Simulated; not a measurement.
# Ru2Ce2Si2, PBE: a self-consistent calculation at fixed positions

Program: an electronic-structure code (development build), plane waves with its own PAW datasets. The cell is strained, with displaced atoms. It was generated, and needn't be a real material.

## Input

Lengths are in Å, energies in eV and positions fractional. Keys for the starting density, mixing and convergence are left out.

```yaml
crystal:
  lattice:
    - [4.259941, 0.082508, 0.047568]
    - [0.082508, 4.312897, -0.023148]
    - [0.078135, -0.038022, 7.090727]
  atoms:
    - { symbol: Ru, position: [0.758797, 0.232342, 0.98586], spin: 2.0 }
    - { symbol: Ru, position: [0.256309, 0.775629, 0.004161], spin: -2.0 }
    - { symbol: Ce, position: [0.225142, 0.24986, 0.684561], spin: 1.0 }
    - { symbol: Ce, position: [0.7358, 0.752531, 0.311503], spin: -1.0 }
    - { symbol: Si, position: [0.240318, 0.223961, 0.189205] }
    - { symbol: Si, position: [0.756812, 0.743465, 0.820444] }
kpoints:
  mp_grid: { grid: [4, 4, 3], shift: [0.0, 0.5, 0.5] }
magnetization:
  spin_polarized: true
scf:
  occupations: { method: fermi_dirac }
hamiltonian:
  pseudopotentials: { kind: paw }
  xc: pbe
basis:
  ecutwfc: 420
```

## Result

- Free energy: -26184.1975 eV per cell, -4364.0329 eV per atom (its zero depends on the PAW datasets)
- Energy extrapolated to zero smearing: -26183.9920 eV per cell
- Valence electrons: 64
- k-points at the start of the run: 24
- Spin: collinear
- Total spin moment of the cell: about -1.6 μB

Electrons near each atom are the smooth valence density's integral over a sphere (radii in Å: Ru 1.40, Ce 1.40, Si 1.40). The spheres may overlap, only waves up to 11 Å⁻¹ are summed, and the values aren't ionic charges. The spin moments are the program's own, from other spheres that don't overlap.

| Atom | Electrons | Spin moment, μB |
|---|---|---|
| Ru 1 | 15.29 | 0.04 |
| Ru 2 | 15.32 | 0.04 |
| Ce 3 | 9.35 | -0.65 |
| Ce 4 | 9.34 | -0.70 |
| Si 5 | 3.57 | 0.00 |
| Si 6 | 3.64 | 0.01 |

Long-wave Fourier components of the smooth valence density, as its integral over the cell times exp(-iG·r), in electrons:

| h k l | d, Å | Re | Im |
|---|---|---|---|
| 0 0 1 | 7.089 | 24.0 | 0.74 |
| 0 1 0 | 4.310 | 3.80 | -0.06 |
| 1 0 0 | 4.257 | 0.93 | 0.04 |
| 0 1 -1 | 3.702 | -6.36 | 0.59 |
| 1 0 1 | 3.686 | 6.79 | 1.61 |
| 0 1 1 | 3.664 | 12.6 | -0.15 |
| 1 0 -1 | 3.614 | -6.53 | -1.26 |
| 0 0 2 | 3.545 | 11.3 | 1.32 |
| 1 1 0 | 3.089 | 7.85 | -2.83 |
| 1 -1 0 | 2.972 | -8.01 | 1.37 |
| 1 1 1 | 2.840 | 20.6 | -0.42 |
| 1 1 -1 | 2.823 | 20.4 | -1.71 |
| 1 -1 1 | 2.764 | -20.3 | -0.67 |
| 1 0 2 | 2.755 | -8.73 | -0.81 |

This state isn't known to be the ground state. An open f shell has many self-consistent states, and a run often ends in a higher one.
